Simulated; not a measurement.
# Fe8Ti4, PBE: a self-consistent calculation at fixed positions

Program: an electronic-structure code (development build), plane waves with its own PAW datasets. The cell matches entry 1539904 of the Crystallography Open Database, at 1.020 times its volume per atom.

## Input

Lengths are in Å, energies in eV and positions fractional. Keys for the starting density, mixing and convergence are left out.

```yaml
crystal:
  lattice:
    - [4.827693, 0.0, 0.0]
    - [-2.413847, 4.180907, 0.0]
    - [0.0, 0.0, 7.884762]
  atoms:
    - { symbol: Fe, position: [0.0, 0.0, 0.0] }
    - { symbol: Fe, position: [0.0, 0.0, 0.5] }
    - { symbol: Ti, position: [0.3333, 0.6667, 0.0647] }
    - { symbol: Ti, position: [0.6666, 0.3333, 0.5647] }
    - { symbol: Ti, position: [0.3333, 0.6667, 0.4353] }
    - { symbol: Ti, position: [0.6667, 0.3334, 0.9353] }
    - { symbol: Fe, position: [0.8295, 0.659, 0.25] }
    - { symbol: Fe, position: [0.1705, 0.8295, 0.75] }
    - { symbol: Fe, position: [0.341, 0.1705, 0.25] }
    - { symbol: Fe, position: [0.1705, 0.341, 0.75] }
    - { symbol: Fe, position: [0.8295, 0.1705, 0.25] }
    - { symbol: Fe, position: [0.659, 0.8295, 0.75] }
kpoints:
  mp_grid: { grid: [4, 4, 3], shift: [0.0, 0.0, 0.0] }
magnetization:
  spin_polarized: false
scf:
  occupations: { method: fermi_dirac }
  lower_state_search: "off"
hamiltonian:
  pseudopotentials: { kind: paw }
  xc: pbe
basis:
  ecutwfc: 420
```

## Result

- Free energy: -45845.2887 eV per cell, -3820.4407 eV per atom (its zero depends on the PAW datasets)
- Energy extrapolated to zero smearing: -45844.9453 eV per cell
- Valence electrons: 176
- k-points at the start of the run: 17
- Spin: not polarised

Electrons near each atom are the smooth valence density's integral over a sphere (radii in Å: Fe 1.40, Ti 1.40). The spheres may overlap, only waves up to 11 Å⁻¹ are summed, and the values aren't ionic charges.

| Atom | Electrons |
|---|---|
| Fe 1 | 16.06 |
| Fe 2 | 16.06 |
| Ti 3 | 10.86 |
| Ti 4 | 10.86 |
| Ti 5 | 10.86 |
| Ti 6 | 10.86 |
| Fe 7 | 16.10 |
| Fe 8 | 16.10 |
| Fe 9 | 16.10 |
| Fe 10 | 16.10 |
| Fe 11 | 16.10 |
| Fe 12 | 16.10 |

Long-wave Fourier components of the smooth valence density, as its integral over the cell times exp(-iG·r), in electrons:

| h k l | d, Å | Re | Im |
|---|---|---|---|
| 0 1 0 | 4.181 | 19.7 | 0.00 |
| 1 0 0 | 4.181 | 19.7 | 0.00 |
| 1 -1 0 | 4.181 | 19.7 | -0.01 |
| 0 0 2 | 3.942 | -28.1 | 0.00 |
| 0 1 1 | 3.694 | -11.7 | 0.00 |
| 0 1 -1 | 3.694 | 11.7 | 0.00 |
| 1 0 1 | 3.694 | 11.7 | 0.00 |
| 1 0 -1 | 3.694 | -11.7 | 0.00 |
| 1 -1 1 | 3.694 | -11.7 | 0.00 |
| 1 -1 -1 | 3.694 | 11.7 | 0.00 |
| 0 1 2 | 2.868 | 3.43 | 0.00 |
| 0 1 -2 | 2.868 | 3.43 | 0.00 |
| 1 0 2 | 2.868 | 3.43 | 0.00 |
| 1 0 -2 | 2.868 | 3.43 | 0.00 |

This state isn't known to be the ground state.
